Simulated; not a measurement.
# RuNaO2, PBE0: a self-consistent calculation at fixed positions

Program: an electronic-structure code (development build), plane waves with its own PAW datasets. The cell is strained, with displaced atoms. It was generated, and needn't be a real material.

## Input

Lengths are in Å, energies in eV and positions fractional. Keys for the starting density, mixing and convergence are left out.

```yaml
crystal:
  lattice:
    - [1.549733, 2.647348, -0.072243]
    - [-1.429087, 2.577693, -0.003785]
    - [-0.164904, -1.821625, 5.725215]
  atoms:
    - { symbol: Ru, position: [0.483359, 0.505171, 0.49997], spin: 2.0 }
    - { symbol: Na, position: [0.989656, 0.998199, 0.006748] }
    - { symbol: O, position: [0.212135, 0.228464, 0.702788] }
    - { symbol: O, position: [0.793717, 0.750167, 0.300879] }
kpoints:
  mp_grid: { grid: [7, 7, 3], shift: [0, 0, 0] }
magnetization:
  spin_polarized: true
scf:
  occupations: { method: fermi_dirac }
hamiltonian:
  pseudopotentials: { kind: paw }
  xc: pbe0
basis:
  ecutwfc: 420
```

## Result

- Free energy: -8500.6774 eV per cell, -2125.1694 eV per atom (its zero depends on the PAW datasets)
- Energy extrapolated to zero smearing: -8500.6774 eV per cell
- Valence electrons: 37
- k-points at the start of the run: 74
- Spin: collinear
- Total spin moment of the cell: about 1.0 μB

Electrons near each atom are the smooth valence density's integral over a sphere (radii in Å: Ru 1.40, Na 1.40, O 0.95). The spheres may overlap, only waves up to 11 Å⁻¹ are summed, and the values aren't ionic charges. The spin moments are the program's own, from other spheres that don't overlap.

| Atom | Electrons | Spin moment, μB |
|---|---|---|
| Ru 1 | 15.47 | 0.64 |
| Na 2 | 8.41 | 0.00 |
| O 3 | 5.74 | 0.05 |
| O 4 | 5.76 | 0.05 |

Long-wave Fourier components of the smooth valence density, as the integral over the cell of the density times exp(-iG·r), in electrons:

| h k l | d, Å | Re | Im |
|---|---|---|---|
| 0 0 1 | 5.694 | -9.00 | -0.30 |
| 0 0 2 | 2.847 | 8.45 | -0.38 |
| 1 1 -1 | 2.590 | -2.09 | 0.15 |
| 1 0 0 | 2.585 | 0.08 | -0.47 |
| 1 0 -1 | 2.557 | 6.31 | 1.58 |
| 0 1 0 | 2.516 | -1.26 | 0.36 |
| 1 1 0 | 2.477 | 6.56 | 0.67 |
| 0 1 -1 | 2.414 | 6.30 | -0.51 |
| 1 1 -2 | 2.254 | 19.3 | 1.90 |
| 0 1 1 | 2.203 | 18.8 | -0.04 |
| 1 0 1 | 2.192 | 18.1 | 0.65 |
| 1 0 -2 | 2.142 | 1.26 | 0.15 |
| 1 1 1 | 2.047 | 2.97 | -0.12 |
| 0 1 -2 | 2.013 | 2.51 | 0.99 |

This state isn't known to be the ground state.
